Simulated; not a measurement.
# Ti4O6, a composed functional: a self-consistent calculation at fixed positions

Program: an electronic-structure code (development build), plane waves with its own PAW datasets. The cell is strained, with displaced atoms. It was generated, and needn't be a real material.

## Input

Lengths are in Å, energies in eV and positions fractional. Keys for the starting density, mixing and convergence are left out.

```yaml
crystal:
  lattice:
    - [5.36736445, 0.09371175, -0.02687512]
    - [3.01506333, 4.62955071, 0.02334007]
    - [2.94331964, 1.70591921, 4.19582972]
  atoms:
    - { symbol: Ti, position: [0.10812329, 0.08428229, 0.10358399] }
    - { symbol: Ti, position: [0.39086112, 0.40825832, 0.38145768] }
    - { symbol: Ti, position: [0.92011365, 0.9049825, 0.88505904] }
    - { symbol: Ti, position: [0.58044752, 0.58396671, 0.62379364] }
    - { symbol: O, position: [0.69619239, 0.79565454, 0.23524321] }
    - { symbol: O, position: [0.24931879, 0.69813967, 0.80434723] }
    - { symbol: O, position: [0.82004778, 0.25177564, 0.67516089] }
    - { symbol: O, position: [0.28739706, 0.21254123, 0.75837573] }
    - { symbol: O, position: [0.77030346, 0.30837403, 0.18523053] }
    - { symbol: O, position: [0.18819098, 0.75521317, 0.30491517] }
kpoints:
  mp_grid: { grid: [3, 3, 3], shift: [0, 0, 0] }
magnetization:
  spin_polarized: false
scf:
  occupations: { method: fermi_dirac }
hamiltonian:
  pseudopotentials: { kind: paw }
  xc: { exchange: pbe, correlation: pbe, exx: { coeff: 0.272 } }
basis:
  ecutwfc: 420
```

## Result

The hybrid ran on the mesh above. Its free energy and density were then corrected to a 4×4×4 mesh, by adding the change that a PBE run showed between the two meshes.

- Free energy: -13381.7564 eV per cell, -1338.1756 eV per atom (its zero depends on the PAW datasets)
- Valence electrons: 84
- k-points at the start of the run: 14
- Spin: not polarised

Electrons near each atom are the smooth valence density's integral over a sphere (radii in Å: Ti 1.40, O 0.95). The spheres may overlap, only waves up to 11 Å⁻¹ are summed, and the values aren't ionic charges.

| Atom | Electrons |
|---|---|
| Ti 1 | 16.57 |
| Ti 2 | 14.84 |
| Ti 3 | 16.07 |
| Ti 4 | 15.63 |
| O 5 | 6.20 |
| O 6 | 6.83 |
| O 7 | 6.49 |
| O 8 | 6.39 |
| O 9 | 6.35 |
| O 10 | 6.65 |

Long-wave Fourier components of the smooth valence density, as its integral over the cell times exp(-iG·r), in electrons:

| h k l | d, Å | Re | Im |
|---|---|---|---|
| 1 1 1 | 4.557 | -0.39 | 0.65 |
| 0 1 0 | 4.245 | -0.78 | 0.10 |
| 0 0 1 | 4.197 | 1.39 | 0.54 |
| 1 0 0 | 4.188 | 2.08 | -2.87 |
| 0 1 1 | 3.771 | 19.0 | 0.59 |
| 1 1 0 | 3.738 | 22.3 | -1.10 |
| 1 0 1 | 3.638 | 17.5 | 0.04 |
| 1 2 1 | 2.755 | -28.3 | -1.11 |
| 1 1 2 | 2.689 | -30.0 | -1.10 |
| 2 1 1 | 2.672 | -27.6 | -2.54 |
| 1 0 -1 | 2.564 | 15.8 | -0.29 |
| 1 -1 0 | 2.553 | 17.4 | 0.18 |
| 0 1 -1 | 2.546 | 16.5 | 1.15 |
| 1 2 2 | 2.357 | -2.47 | 0.49 |

This state isn't known to be the ground state.
